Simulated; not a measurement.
# Cs2F6Co, PBE +U: a self-consistent calculation at fixed positions

Program: an electronic-structure code (development build), plane waves with its own PAW datasets. The cell is strained, with displaced atoms. It was generated, and needn't be a real material.

## Input

Lengths are in Å, energies in eV and positions fractional. Keys for the starting density, mixing and convergence are left out.

```yaml
crystal:
  lattice:
    - [-0.062857, 4.526813, 4.515062]
    - [4.514179, 0.003923, 4.448283]
    - [4.541035, 4.486889, -0.022933]
  atoms:
    - { symbol: Cs, position: [0.243629, 0.233292, 0.255897] }
    - { symbol: Cs, position: [0.757146, 0.719108, 0.735109] }
    - { symbol: F, position: [0.811104, 0.200513, 0.186688] }
    - { symbol: F, position: [0.237004, 0.774078, 0.192284] }
    - { symbol: F, position: [0.199319, 0.784572, 0.804212] }
    - { symbol: F, position: [0.836766, 0.205594, 0.79394] }
    - { symbol: F, position: [0.223849, 0.173856, 0.767529] }
    - { symbol: F, position: [0.801732, 0.80308, 0.196541] }
    - { symbol: Co, position: [0.9736, 0.980632, 0.012761] }
kpoints:
  mp_grid: { grid: [4, 4, 4], shift: [0.0, 0.5, 0.5] }
magnetization:
  spin_polarized: true
scf:
  occupations: { method: fermi_dirac, width: 0.0583 }
hamiltonian:
  pseudopotentials: { kind: paw }
  xc: pbe
  hubbard:
    projectors: all-electron-ortho-atomic
    sites: [{ species: Co, l: d, u_eff: 6.09 }]
basis:
  ecutwfc: 420
```

## Result

- Free energy: -21316.6792 eV per cell, -2368.5199 eV per atom (its zero depends on the PAW datasets)
- Energy extrapolated to zero smearing: -21316.6792 eV per cell
- Valence electrons: 77
- k-points at the start of the run: 32
- Spin: collinear
- Total spin moment of the cell: about -1.0 μB

Electrons near each atom are the smooth valence density's integral over a sphere (radii in Å: Cs 1.40, F 0.96, Co 1.39). The spheres may overlap, only waves up to 11 Å⁻¹ are summed, and the values aren't ionic charges. The spin moments are the program's own, from other spheres that don't overlap.

| Atom | Electrons | Spin moment, μB |
|---|---|---|
| Cs 1 | 6.68 | 0.00 |
| Cs 2 | 6.69 | 0.00 |
| F 3 | 6.69 | 0.04 |
| F 4 | 6.63 | 0.03 |
| F 5 | 6.67 | 0.06 |
| F 6 | 6.78 | -0.01 |
| F 7 | 6.63 | 0.07 |
| F 8 | 6.86 | -0.04 |
| Co 9 | 19.32 | -0.95 |

Eigenvalues of the Hubbard occupation matrices (spin up; spin down):

- Co 9 3d: 0.19 0.33 0.39 1.00 1.00; 0.49 0.53 1.00 1.00 1.00

Long-wave Fourier components of the smooth valence density, as the integral over the cell of the density times exp(-iG·r), in electrons:

| h k l | d, Å | Re | Im |
|---|---|---|---|
| 1 0 0 | 5.283 | 26.7 | 0.87 |
| 0 0 1 | 5.221 | 25.6 | -0.51 |
| 1 1 1 | 5.186 | 29.5 | 3.03 |
| 0 1 0 | 5.180 | 25.5 | 2.41 |
| 0 1 1 | 4.558 | 18.3 | 1.61 |
| 1 0 1 | 4.505 | 18.9 | 3.21 |
| 1 1 0 | 4.492 | 18.2 | 0.62 |
| 1 0 -1 | 3.232 | 11.6 | 2.24 |
| 1 -1 0 | 3.217 | 11.8 | 1.40 |
| 2 1 1 | 3.196 | 13.0 | 8.59 |
| 1 1 2 | 3.192 | 12.5 | 5.38 |
| 1 2 1 | 3.168 | 12.1 | 3.29 |
| 0 1 -1 | 3.166 | 11.3 | 3.68 |
| 1 -1 -1 | 2.766 | 4.84 | 1.62 |

This state isn't known to be the ground state.
